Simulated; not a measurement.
# Cr2H2Nd, PBE +U: a self-consistent calculation at fixed positions

Program: an electronic-structure code (development build), plane waves with its own PAW datasets. The cell is a known structure type with other elements put in, at an estimated volume. It was generated, and needn't be a real material.

## Input

Lengths are in Å, energies in eV and positions fractional. Keys for the starting density, mixing and convergence are left out.

```yaml
crystal:
  lattice:
    - [3.88893748, 0.0, 0.0]
    - [-1.94446825, 3.36792011, 0.0]
    - [0.0, 0.0, 3.97033402]
  atoms:
    - { symbol: Cr, position: [0.3333, 0.6667, 0.5], spin: 3.0 }
    - { symbol: Cr, position: [0.6666, 0.3333, 0.5], spin: -3.0 }
    - { symbol: H, position: [0.6667, 0.3333, 0.0], spin: 0.0 }
    - { symbol: H, position: [0.3334, 0.6667, 0.0], spin: 0.0 }
    - { symbol: Nd, position: [0.0, 0.0, 0.0], spin: 3.0 }
kpoints:
  mp_grid: { grid: [5, 5, 5], shift: [0.0, 0.0, 0.5] }
magnetization:
  spin_polarized: true
scf:
  occupations: { method: fermi_dirac, width: 0.0198 }
hamiltonian:
  pseudopotentials: { kind: paw }
  xc: pbe
  hubbard:
    projectors: all-electron-ortho-atomic
    sites:
      - { species: Cr, l: d, u_eff: 6.38 }
      - { species: Nd, l: f, u_eff: 7.44 }
basis:
  ecutwfc: 420
```

## Result

- Free energy: -14108.4197 eV per cell, -2821.6839 eV per atom (its zero depends on the PAW datasets)
- Energy extrapolated to zero smearing: -14108.4187 eV per cell
- Valence electrons: 44
- k-points at the start of the run: 63 (the crystal's symmetry wasn't imposed)
- Spin: collinear
- Total spin moment of the cell: about 3.4 μB

Electrons near each atom are the smooth valence density's integral over a sphere (radii in Å: Cr 1.40, H 0.66, Nd 1.40). The spheres may overlap, only waves up to 11 Å⁻¹ are summed, and the values aren't ionic charges. The spin moments are the program's own, from other spheres that don't overlap.

| Atom | Electrons | Spin moment, μB |
|---|---|---|
| Cr 1 | 13.96 | 3.23 |
| Cr 2 | 13.96 | -3.20 |
| H 3 | 0.72 | 0.01 |
| H 4 | 0.72 | -0.01 |
| Nd 5 | 11.87 | 2.87 |

Long-wave Fourier components of the smooth valence density, as its integral over the cell times exp(-iG·r), in electrons:

| h k l | d, Å | Re | Im |
|---|---|---|---|
| 0 0 1 | 3.970 | -11.6 | 0.00 |
| 0 1 0 | 3.368 | -3.38 | 0.00 |
| 1 0 0 | 3.368 | -3.39 | 0.00 |
| 1 -1 0 | 3.368 | -3.39 | 0.00 |
| 0 1 1 | 2.568 | 13.0 | 0.00 |
| 0 1 -1 | 2.568 | 13.0 | 0.00 |
| 1 0 1 | 2.568 | 13.0 | 0.00 |
| 1 0 -1 | 2.568 | 13.0 | 0.00 |
| 1 -1 1 | 2.568 | 13.0 | 0.01 |
| 1 -1 -1 | 2.568 | 13.0 | 0.01 |
| 0 0 2 | 1.985 | 17.3 | 0.00 |
| 1 1 0 | 1.944 | 16.8 | 0.00 |
| 1 -2 0 | 1.944 | 16.8 | 0.00 |
| 2 -1 0 | 1.944 | 16.8 | 0.01 |

This state isn't known to be the ground state. An open f shell has many self-consistent states, and a run often ends in a higher one.
